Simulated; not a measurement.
# Al2N2, a composed functional: a self-consistent calculation at fixed positions

Program: an electronic-structure code (development build), plane waves with its own PAW datasets. The cell matches entry 9011657 of the Crystallography Open Database, at 0.998 times its volume per atom.

## Input

Lengths are in Å, energies in eV and positions fractional. Keys for the starting density, mixing and convergence are left out.

```yaml
crystal:
  lattice:
    - [3.10810795, 0.0, 0.0]
    - [-1.55405397, 2.69170143, 0.0]
    - [0.0, 0.0, 4.97697028]
  atoms:
    - { symbol: Al, position: [0.66667, 0.33333, 0.0] }
    - { symbol: Al, position: [0.33334, 0.66667, 0.5] }
    - { symbol: "N", position: [0.66667, 0.33333, 0.382] }
    - { symbol: "N", position: [0.33334, 0.66667, 0.882] }
kpoints:
  mp_grid: { grid: [4, 4, 2], shift: [0, 0, 0] }
magnetization:
  spin_polarized: false
scf:
  occupations: { method: fermi_dirac }
hamiltonian:
  pseudopotentials: { kind: paw }
  xc: { preset: r2scan0, exx: 0.265 }
basis:
  ecutwfc: 500
```

## Result

The hybrid ran on the mesh above. Its free energy and density were then corrected to a 7×7×4 mesh, by adding the change that an r2SCAN run showed between the two meshes.

- Free energy: -1856.1644 eV per cell, -464.0411 eV per atom (its zero depends on the PAW datasets)
- Valence electrons: 16
- k-points at the start of the run: 8
- Spin: not polarised

Electrons near each atom are the smooth valence density's integral over a sphere (radii in Å: Al 1.40, N 1.02). The spheres may overlap, only waves up to 11 Å⁻¹ are summed, and the values aren't ionic charges.

| Atom | Electrons |
|---|---|
| Al 1 | 3.45 |
| Al 2 | 3.45 |
| N 3 | 5.23 |
| N 4 | 5.23 |

Long-wave Fourier components of the smooth valence density, as its integral over the cell times exp(-iG·r), in electrons:

| h k l | d, Å | Re | Im |
|---|---|---|---|
| 1 0 0 | 2.692 | -3.60 | 0.00 |
| 0 1 0 | 2.692 | -3.60 | 0.00 |
| 1 -1 0 | 2.692 | -3.60 | 0.00 |
| 0 0 2 | 2.489 | 0.83 | 6.07 |
| 1 0 1 | 2.368 | 3.33 | -3.46 |
| 1 0 -1 | 2.368 | -3.33 | -3.46 |
| 0 1 1 | 2.368 | -3.33 | 3.46 |
| 0 1 -1 | 2.368 | 3.33 | 3.46 |
| 1 -1 1 | 2.368 | -3.33 | 3.46 |
| 1 -1 -1 | 2.368 | 3.33 | 3.46 |
| 0 1 2 | 1.827 | -0.08 | -1.70 |
| 0 1 -2 | 1.827 | -0.08 | 1.70 |
| 1 0 2 | 1.827 | -0.08 | -1.70 |
| 1 0 -2 | 1.827 | -0.08 | 1.70 |

This state isn't known to be the ground state.
